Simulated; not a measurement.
# B2Pd, r2SCAN: a self-consistent calculation at fixed positions

Program: an electronic-structure code (development build), plane waves with its own PAW datasets. The cell is a known structure type with other elements put in, at an estimated volume. It was generated, and needn't be a real material.

## Input

Lengths are in Å, energies in eV and positions fractional. Keys for the starting density, mixing and convergence are left out.

```yaml
crystal:
  lattice:
    - [2.957465, 0.0, 0.0]
    - [-1.478733, 2.56124, 0.0]
    - [0.0, 0.0, 3.315375]
  atoms:
    - { symbol: B, position: [0.3333, 0.6667, 0.5] }
    - { symbol: B, position: [0.6666, 0.3333, 0.5] }
    - { symbol: Pd, position: [0.0, 0.0, 0.0] }
kpoints:
  mp_grid: { grid: [7, 7, 5], shift: [0.0, 0.0, 0.5] }
magnetization:
  spin_polarized: false
scf:
  occupations: { method: fermi_dirac }
  lower_state_search: "off"
hamiltonian:
  pseudopotentials: { kind: paw }
  xc: r2scan
basis:
  ecutwfc: 500
```

## Result

- Free energy: -7297.5393 eV per cell, -2432.5131 eV per atom (its zero depends on the PAW datasets)
- Energy extrapolated to zero smearing: -7297.5080 eV per cell
- Valence electrons: 24
- k-points at the start of the run: 48
- Spin: not polarised

Electrons near each atom are the smooth valence density's integral over a sphere (radii in Å: B 1.15, Pd 1.40). The spheres may overlap, only waves up to 11 Å⁻¹ are summed, and the values aren't ionic charges.

| Atom | Electrons |
|---|---|
| B 1 | 3.49 |
| B 2 | 3.49 |
| Pd 3 | 17.71 |

Long-wave Fourier components of the smooth valence density, as its integral over the cell times exp(-iG·r), in electrons:

| h k l | d, Å | Re | Im |
|---|---|---|---|
| 0 0 1 | 3.315 | 9.22 | 0.00 |
| 0 1 0 | 2.561 | 9.04 | 0.00 |
| 1 0 0 | 2.561 | 9.04 | 0.00 |
| 1 -1 0 | 2.561 | 9.04 | 0.00 |
| 0 1 1 | 2.027 | 8.15 | 0.00 |
| 0 1 -1 | 2.027 | 8.15 | 0.00 |
| 1 0 1 | 2.027 | 8.15 | 0.00 |
| 1 0 -1 | 2.027 | 8.15 | 0.00 |
| 1 -1 1 | 2.027 | 8.15 | 0.00 |
| 1 -1 -1 | 2.027 | 8.15 | 0.00 |
| 0 0 2 | 1.658 | 5.94 | 0.00 |
| 1 1 0 | 1.479 | 4.01 | 0.00 |
| 1 -2 0 | 1.479 | 4.01 | 0.00 |
| 2 -1 0 | 1.479 | 4.01 | 0.00 |

This state isn't known to be the ground state.
